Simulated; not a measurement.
# Bi2Co4Br2Sr2, a composed functional: a self-consistent calculation at fixed positions

Program: an electronic-structure code (development build), plane waves with its own PAW datasets. The cell is a known structure type with other elements put in, at an estimated volume. It was generated, and needn't be a real material.

## Input

Lengths are in Å, energies in eV and positions fractional. Keys for the starting density, mixing and convergence are left out.

```yaml
crystal:
  lattice:
    - [5.814407, 0.0, 0.0]
    - [2.907204, -6.464339, 0.0]
    - [0.0, 0.0, -5.69182]
  atoms:
    - { symbol: Bi, position: [0.0796, 0.8408, 0.75] }
    - { symbol: Bi, position: [0.9204, 0.1592, 0.25] }
    - { symbol: Co, position: [0.247, 0.0, 0.0] }
    - { symbol: Co, position: [0.753, 0.0, 0.5] }
    - { symbol: Co, position: [0.753, 0.0, 0.0] }
    - { symbol: Co, position: [0.247, 0.0, 0.5] }
    - { symbol: Br, position: [0.7456, 0.5088, 0.75] }
    - { symbol: Br, position: [0.2544, 0.4912, 0.25] }
    - { symbol: Sr, position: [0.3943, 0.2114, 0.75] }
    - { symbol: Sr, position: [0.6057, 0.7886, 0.25] }
kpoints:
  mp_grid: { grid: [4, 3, 3], shift: [0.5, 0.0, 0.0] }
magnetization:
  spin_polarized: false
scf:
  occupations: { method: fermi_dirac, width: 0.0188 }
  lower_state_search: "off"
hamiltonian:
  pseudopotentials: { kind: paw }
  xc: { exchange: r2scan, correlation: pbesol }
basis:
  ecutwfc: 500
```

## Result

- Free energy: -58108.2041 eV per cell, -5810.8204 eV per atom (its zero depends on the PAW datasets)
- Energy extrapolated to zero smearing: -58108.2000 eV per cell
- Valence electrons: 132
- k-points at the start of the run: 12
- Spin: not polarised

Electrons near each atom are the smooth valence density's integral over a sphere (radii in Å: Bi 1.40, Co 1.39, Br 1.40, Sr 1.40). The spheres may overlap, only waves up to 11 Å⁻¹ are summed, and the values aren't ionic charges.

| Atom | Electrons |
|---|---|
| Bi 1 | 13.44 |
| Bi 2 | 13.44 |
| Co 3 | 17.26 |
| Co 4 | 17.26 |
| Co 5 | 17.26 |
| Co 6 | 17.26 |
| Br 7 | 6.14 |
| Br 8 | 6.14 |
| Sr 9 | 8.44 |
| Sr 10 | 8.44 |

Long-wave Fourier components of the smooth valence density, as its integral over the cell times exp(-iG·r), in electrons:

| h k l | d, Å | Re | Im |
|---|---|---|---|
| 0 1 0 | 6.464 | 69.5 | 0.00 |
| 1 0 0 | 5.303 | 10.0 | 0.00 |
| 1 1 0 | 5.303 | 10.0 | 0.00 |
| 0 1 1 | 4.272 | -5.77 | 0.00 |
| 0 1 -1 | 4.272 | 5.77 | 0.00 |
| 1 0 1 | 3.880 | 8.34 | 0.00 |
| 1 0 -1 | 3.880 | -8.34 | 0.00 |
| 1 1 1 | 3.880 | -8.34 | 0.00 |
| 1 1 -1 | 3.880 | 8.34 | 0.00 |
| 1 2 0 | 3.462 | 7.35 | 0.00 |
| 1 -1 0 | 3.462 | 7.35 | 0.00 |
| 0 2 0 | 3.232 | 43.3 | 0.00 |
| 1 2 1 | 2.958 | -29.5 | 0.00 |
| 1 2 -1 | 2.958 | 29.5 | 0.00 |

This state isn't known to be the ground state.
